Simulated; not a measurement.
# Y2Pd2Sn2, BLYP: a self-consistent calculation at fixed positions

Program: an electronic-structure code (development build), plane waves with its own PAW datasets. The cell is a known structure type with other elements put in, then strained and with its atoms displaced. It was generated, and needn't be a real material.

## Input

Lengths are in Å, energies in eV and positions fractional. Keys for the starting density, mixing and convergence are left out.

```yaml
crystal:
  lattice:
    - [2.450531, 4.292873, -0.001639]
    - [-2.511618, 4.328141, -0.007951]
    - [0.008159, -0.007156, 6.433187]
  atoms:
    - { symbol: "Y", position: [0.963019, 0.971316, 0.981749] }
    - { symbol: "Y", position: [0.030343, 0.008815, 0.476349] }
    - { symbol: Pd, position: [0.395122, 0.249234, 0.254995] }
    - { symbol: Pd, position: [0.596605, 0.715268, 0.808123] }
    - { symbol: Sn, position: [0.654451, 0.677505, 0.27046] }
    - { symbol: Sn, position: [0.332348, 0.375359, 0.747773] }
kpoints:
  mp_grid: { grid: [4, 4, 3], shift: [0.5, 0.5, 0.0] }
magnetization:
  spin_polarized: false
scf:
  occupations: { method: fermi_dirac }
  lower_state_search: "off"
hamiltonian:
  pseudopotentials: { kind: paw }
  xc: blyp
basis:
  ecutwfc: 420
```

## Result

- Free energy: -33782.1703 eV per cell, -5630.3617 eV per atom (its zero depends on the PAW datasets)
- Energy extrapolated to zero smearing: -33782.0929 eV per cell
- Valence electrons: 86
- k-points at the start of the run: 24
- Spin: not polarised

Electrons near each atom are the smooth valence density's integral over a sphere (radii in Å: Y 1.40, Pd 1.40, Sn 1.40). The spheres may overlap, only waves up to 11 Å⁻¹ are summed, and the values aren't ionic charges.

| Atom | Electrons |
|---|---|
| Y 1 | 8.96 |
| Y 2 | 8.93 |
| Pd 3 | 17.34 |
| Pd 4 | 17.31 |
| Sn 5 | 12.44 |
| Sn 6 | 12.37 |

Long-wave Fourier components of the smooth valence density, as its integral over the cell times exp(-iG·r), in electrons:

| h k l | d, Å | Re | Im |
|---|---|---|---|
| 0 0 1 | 6.433 | 3.62 | -1.27 |
| 0 1 0 | 4.327 | -0.58 | 2.61 |
| 1 1 0 | 4.310 | -8.57 | 0.15 |
| 1 0 0 | 4.274 | -20.2 | -0.76 |
| 0 1 -1 | 3.596 | 10.1 | 11.1 |
| 0 1 1 | 3.585 | -10.9 | -0.01 |
| 1 1 -1 | 3.584 | -5.31 | -5.08 |
| 1 1 1 | 3.577 | 2.90 | 5.60 |
| 1 0 1 | 3.562 | -2.40 | 5.39 |
| 1 0 -1 | 3.558 | -3.21 | 3.96 |
| 0 0 2 | 3.217 | -27.7 | 14.0 |
| 0 1 -2 | 2.586 | 25.8 | 2.01 |
| 1 1 -2 | 2.581 | 14.7 | 0.44 |
| 0 1 2 | 2.577 | 9.97 | 2.24 |

This state isn't known to be the ground state.
